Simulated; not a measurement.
# CoO3Yb2, r2SCAN: a self-consistent calculation at fixed positions

Program: an electronic-structure code (development build), plane waves with its own PAW datasets. The cell is a known structure type with other elements put in, then strained and with its atoms displaced. It was generated, and needn't be a real material.

## Input

Lengths are in Å, energies in eV and positions fractional. Keys for the starting density, mixing and convergence are left out.

```yaml
crystal:
  lattice:
    - [2.474335, 2.30353, -0.076737]
    - [2.364793, -2.187361, -0.051739]
    - [1.822329, 0.095766, -10.602018]
  atoms:
    - { symbol: Co, position: [0.720038, 0.694778, 0.49066] }
    - { symbol: O, position: [0.166738, 0.18442, 0.496957] }
    - { symbol: O, position: [0.815284, 0.810501, 0.318749] }
    - { symbol: Yb, position: [0.299874, 0.33945, 0.280969] }
    - { symbol: Yb, position: [0.191262, 0.21063, 0.715353] }
    - { symbol: O, position: [0.731209, 0.690206, 0.652585] }
kpoints:
  mp_grid: { grid: [5, 6, 2], shift: [0.0, 0.0, 0.0] }
magnetization:
  spin_polarized: false
scf:
  occupations: { method: fermi_dirac }
  lower_state_search: standard
hamiltonian:
  pseudopotentials: { kind: paw }
  xc: r2scan
basis:
  ecutwfc: 500
```

## Result

- Free energy: -34452.4901 eV per cell, -5742.0817 eV per atom (its zero depends on the PAW datasets)
- Energy extrapolated to zero smearing: -34452.3374 eV per cell
- Valence electrons: 83
- k-points at the start of the run: 32
- Spin: not polarised

Electrons near each atom are the smooth valence density's integral over a sphere (radii in Å: Co 1.39, O 0.95, Yb 1.40). The spheres may overlap, only waves up to 11 Å⁻¹ are summed, and the values aren't ionic charges.

| Atom | Electrons |
|---|---|
| Co 1 | 17.33 |
| O 2 | 5.61 |
| O 3 | 5.80 |
| Yb 4 | 22.21 |
| Yb 5 | 22.13 |
| O 6 | 5.80 |

Long-wave Fourier components of the smooth valence density, as its integral over the cell times exp(-iG·r), in electrons:

| h k l | d, Å | Re | Im |
|---|---|---|---|
| 0 0 1 | 10.550 | -37.7 | -1.71 |
| 0 0 2 | 5.275 | -22.7 | 0.13 |
| 0 0 3 | 3.517 | 12.5 | 0.79 |
| 1 0 0 | 3.337 | 2.18 | -14.8 |
| 1 0 1 | 3.322 | -0.35 | 2.65 |
| 0 1 0 | 3.188 | -7.44 | -14.3 |
| 0 1 1 | 3.162 | 6.63 | 4.38 |
| 1 0 -1 | 3.057 | -1.05 | -15.2 |
| 1 0 2 | 3.023 | -2.48 | 29.8 |
| 0 1 -1 | 2.951 | 0.63 | -15.3 |
| 0 1 2 | 2.892 | -0.40 | 27.6 |
| 1 0 -2 | 2.653 | -0.96 | 32.9 |
| 0 0 4 | 2.637 | 32.6 | 2.63 |
| 1 0 3 | 2.616 | 2.50 | -24.3 |

This state isn't known to be the ground state.
